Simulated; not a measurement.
# ZnNi4La, PBE: a self-consistent calculation at fixed positions

Program: an electronic-structure code (development build), plane waves with its own PAW datasets. The cell is a known structure type with other elements put in, at an estimated volume. It was generated, and needn't be a real material.

## Input

Lengths are in Å, energies in eV and positions fractional. Keys for the starting density, mixing and convergence are left out.

```yaml
crystal:
  lattice:
    - [0.0, 3.570026, 3.570026]
    - [3.570026, 0.0, 3.570026]
    - [3.570026, 3.570026, 0.0]
  atoms:
    - { symbol: Zn, position: [0.25, 0.25, 0.25] }
    - { symbol: Ni, position: [0.625, 0.625, 0.625] }
    - { symbol: Ni, position: [0.125, 0.625, 0.625] }
    - { symbol: Ni, position: [0.625, 0.625, 0.125] }
    - { symbol: Ni, position: [0.625, 0.125, 0.625] }
    - { symbol: La, position: [0.0, 0.0, 0.0] }
kpoints:
  mp_grid: { grid: [5, 5, 5], shift: [0.0, 0.0, 0.0] }
magnetization:
  spin_polarized: false
scf:
  occupations: { method: gaussian, width: 0.0136 }
  lower_state_search: "off"
hamiltonian:
  pseudopotentials: { kind: paw }
  xc: pbe
basis:
  ecutwfc: 420
```

## Result

- Free energy: -32929.6764 eV per cell, -5488.2794 eV per atom (its zero depends on the PAW datasets)
- Energy extrapolated to zero smearing: -32929.6757 eV per cell
- Valence electrons: 95
- k-points at the start of the run: 10
- Spin: not polarised

Electrons near each atom are the smooth valence density's integral over a sphere (radii in Å: Zn 1.40, Ni 1.38, La 1.40). The spheres may overlap, only waves up to 11 Å⁻¹ are summed, and the values aren't ionic charges.

| Atom | Electrons |
|---|---|
| Zn 1 | 11.14 |
| Ni 2 | 17.71 |
| Ni 3 | 17.71 |
| Ni 4 | 17.71 |
| Ni 5 | 17.71 |
| La 6 | 8.40 |

Long-wave Fourier components of the smooth valence density, as the integral over the cell of the density times exp(-iG·r), in electrons:

| h k l | d, Å | Re | Im |
|---|---|---|---|
| 0 0 1 | 4.122 | -15.5 | 12.0 |
| 0 1 0 | 4.122 | -15.5 | 12.0 |
| 1 0 0 | 4.122 | -15.5 | 12.0 |
| 1 1 1 | 4.122 | -15.5 | -12.0 |
| 0 1 1 | 3.570 | -3.96 | 0.00 |
| 1 0 1 | 3.570 | -3.96 | 0.00 |
| 1 1 0 | 3.570 | -3.96 | 0.00 |
| 0 1 -1 | 2.524 | 10.4 | 0.00 |
| 1 0 -1 | 2.524 | 10.4 | 0.00 |
| 1 1 2 | 2.524 | 10.4 | 0.00 |
| 1 2 1 | 2.524 | 10.4 | 0.00 |
| 1 -1 0 | 2.524 | 10.4 | 0.00 |
| 2 1 1 | 2.524 | 10.4 | 0.00 |
| 0 1 2 | 2.153 | 17.5 | 22.5 |

This state isn't known to be the ground state. Spin polarisation was switched off, and a magnetic state may lie much lower.
